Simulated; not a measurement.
# Ru4Er4Ge4, PBE: a self-consistent calculation at fixed positions

Program: an electronic-structure code (development build), plane waves with its own PAW datasets. The cell is disordered. It was generated, and needn't be a real material.

## Input

Lengths are in Å, energies in eV and positions fractional. Keys for the starting density, mixing and convergence are left out.

```yaml
crystal:
  lattice:
    - [5.655345, 0.109027, 0.191244]
    - [-0.864374, 5.623172, -0.526292]
    - [-0.118355, -0.882719, 7.059829]
  atoms:
    - { symbol: Ru, position: [0.940912, 0.273982, 0.212668] }
    - { symbol: Ru, position: [0.676342, 0.744073, 0.229812] }
    - { symbol: Ru, position: [0.503214, 0.560192, 0.893665] }
    - { symbol: Ru, position: [0.226824, 0.704686, 0.305309] }
    - { symbol: Er, position: [0.607194, 0.245732, 0.508759] }
    - { symbol: Er, position: [0.874293, 0.761989, 0.589828] }
    - { symbol: Er, position: [0.003714, 0.567806, 0.938408] }
    - { symbol: Er, position: [0.627428, 0.097482, 0.89732] }
    - { symbol: Ge, position: [0.414012, 0.342836, 0.197336] }
    - { symbol: Ge, position: [0.164938, 0.362065, 0.511302] }
    - { symbol: Ge, position: [0.173199, 0.11067, 0.810879] }
    - { symbol: Ge, position: [0.330835, 0.741792, 0.660463] }
kpoints:
  mp_grid: { grid: [3, 3, 3], shift: [0.0, 0.5, 0.0] }
magnetization:
  spin_polarized: false
scf:
  occupations: { method: fermi_dirac }
  lower_state_search: "off"
hamiltonian:
  pseudopotentials: { kind: paw }
  xc: pbe
basis:
  ecutwfc: 420
```

## Result

- Free energy: -89036.4160 eV per cell, -7419.7013 eV per atom (its zero depends on the PAW datasets)
- Energy extrapolated to zero smearing: -89035.4021 eV per cell
- Valence electrons: 208
- k-points at the start of the run: 14
- Spin: not polarised

Electrons near each atom are the smooth valence density's integral over a sphere (radii in Å: Ru 1.40, Er 1.40, Ge 1.40). The spheres may overlap, only waves up to 11 Å⁻¹ are summed, and the values aren't ionic charges.

| Atom | Electrons |
|---|---|
| Ru 1 | 15.14 |
| Ru 2 | 15.10 |
| Ru 3 | 15.28 |
| Ru 4 | 15.24 |
| Er 5 | 20.25 |
| Er 6 | 20.37 |
| Er 7 | 20.26 |
| Er 8 | 20.38 |
| Ge 9 | 13.31 |
| Ge 10 | 13.39 |
| Ge 11 | 13.14 |
| Ge 12 | 13.57 |

Long-wave Fourier components of the smooth valence density, as its integral over the cell times exp(-iG·r), in electrons:

| h k l | d, Å | Re | Im |
|---|---|---|---|
| 0 0 1 | 6.955 | -1.43 | 9.90 |
| 1 0 0 | 5.607 | -5.32 | 4.02 |
| 0 1 0 | 5.534 | -24.9 | -0.06 |
| 0 1 -1 | 4.858 | 3.26 | -19.1 |
| 1 0 -1 | 4.396 | -4.80 | 4.80 |
| 1 0 1 | 4.335 | -0.70 | 4.41 |
| 1 -1 0 | 4.236 | -11.9 | 0.98 |
| 0 1 1 | 3.944 | -11.6 | 10.8 |
| 1 -1 1 | 3.887 | 8.05 | 3.31 |
| 1 1 0 | 3.696 | -7.66 | 29.9 |
| 1 1 -1 | 3.489 | -2.96 | -8.57 |
| 0 0 2 | 3.478 | 2.16 | 10.2 |
| 1 -1 -1 | 3.397 | -19.6 | 11.0 |
| 0 1 -2 | 3.272 | -22.8 | -15.9 |

This state isn't known to be the ground state.
